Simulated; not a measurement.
# V2Ta2N2, r2SCAN: a self-consistent calculation at fixed positions

Program: an electronic-structure code (development build), plane waves with its own PAW datasets. The cell is a known structure type with other elements put in, at an estimated volume. It was generated, and needn't be a real material.

## Input

Lengths are in Å, energies in eV and positions fractional. Keys for the starting density, mixing and convergence are left out.

```yaml
crystal:
  lattice:
    - [3.05634448, 0.0, 0.0]
    - [0.0, 3.05634448, 0.0]
    - [0.0, 0.0, 7.7375803]
  atoms:
    - { symbol: V, position: [0.0, 0.5, 0.9] }
    - { symbol: V, position: [0.5, 0.0, 0.1] }
    - { symbol: Ta, position: [0.0, 0.5, 0.335] }
    - { symbol: Ta, position: [0.5, 0.0, 0.665] }
    - { symbol: "N", position: [0.0, 0.5, 0.617] }
    - { symbol: "N", position: [0.5, 0.0, 0.383] }
kpoints:
  mp_grid: { grid: [6, 6, 3], shift: [0.5, 0.5, 0.0] }
magnetization:
  spin_polarized: false
scf:
  occupations: { method: fermi_dirac }
  lower_state_search: "off"
hamiltonian:
  pseudopotentials: { kind: paw }
  xc: r2scan
basis:
  ecutwfc: 500
```

## Result

- Free energy: -26497.9375 eV per cell, -4416.3229 eV per atom (its zero depends on the PAW datasets)
- Energy extrapolated to zero smearing: -26497.8813 eV per cell
- Valence electrons: 62
- k-points at the start of the run: 12
- Spin: not polarised

Electrons near each atom are the smooth valence density's integral over a sphere (radii in Å: V 1.40, Ta 1.40, N 1.02). The spheres may overlap, only waves up to 11 Å⁻¹ are summed, and the values aren't ionic charges.

| Atom | Electrons |
|---|---|
| V 1 | 12.38 |
| V 2 | 12.38 |
| Ta 3 | 11.51 |
| Ta 4 | 11.51 |
| N 5 | 5.15 |
| N 6 | 5.15 |

Long-wave Fourier components of the smooth valence density, as its integral over the cell times exp(-iG·r), in electrons:

| h k l | d, Å | Re | Im |
|---|---|---|---|
| 0 0 1 | 7.738 | 0.85 | 0.00 |
| 0 0 2 | 3.869 | -1.25 | 0.00 |
| 0 1 1 | 2.843 | 0.00 | -3.11 |
| 0 1 -1 | 2.843 | 0.00 | 3.11 |
| 1 0 1 | 2.843 | 0.00 | 3.11 |
| 1 0 -1 | 2.843 | 0.00 | -3.11 |
| 0 0 3 | 2.579 | 9.44 | 0.00 |
| 0 1 2 | 2.398 | 0.00 | -15.9 |
| 0 1 -2 | 2.398 | 0.00 | 15.9 |
| 1 0 2 | 2.398 | 0.00 | 15.9 |
| 1 0 -2 | 2.398 | 0.00 | -15.9 |
| 1 1 0 | 2.161 | -25.1 | 0.00 |
| 1 -1 0 | 2.161 | -25.1 | 0.00 |
| 1 1 1 | 2.082 | -2.27 | 0.00 |

This state isn't known to be the ground state.
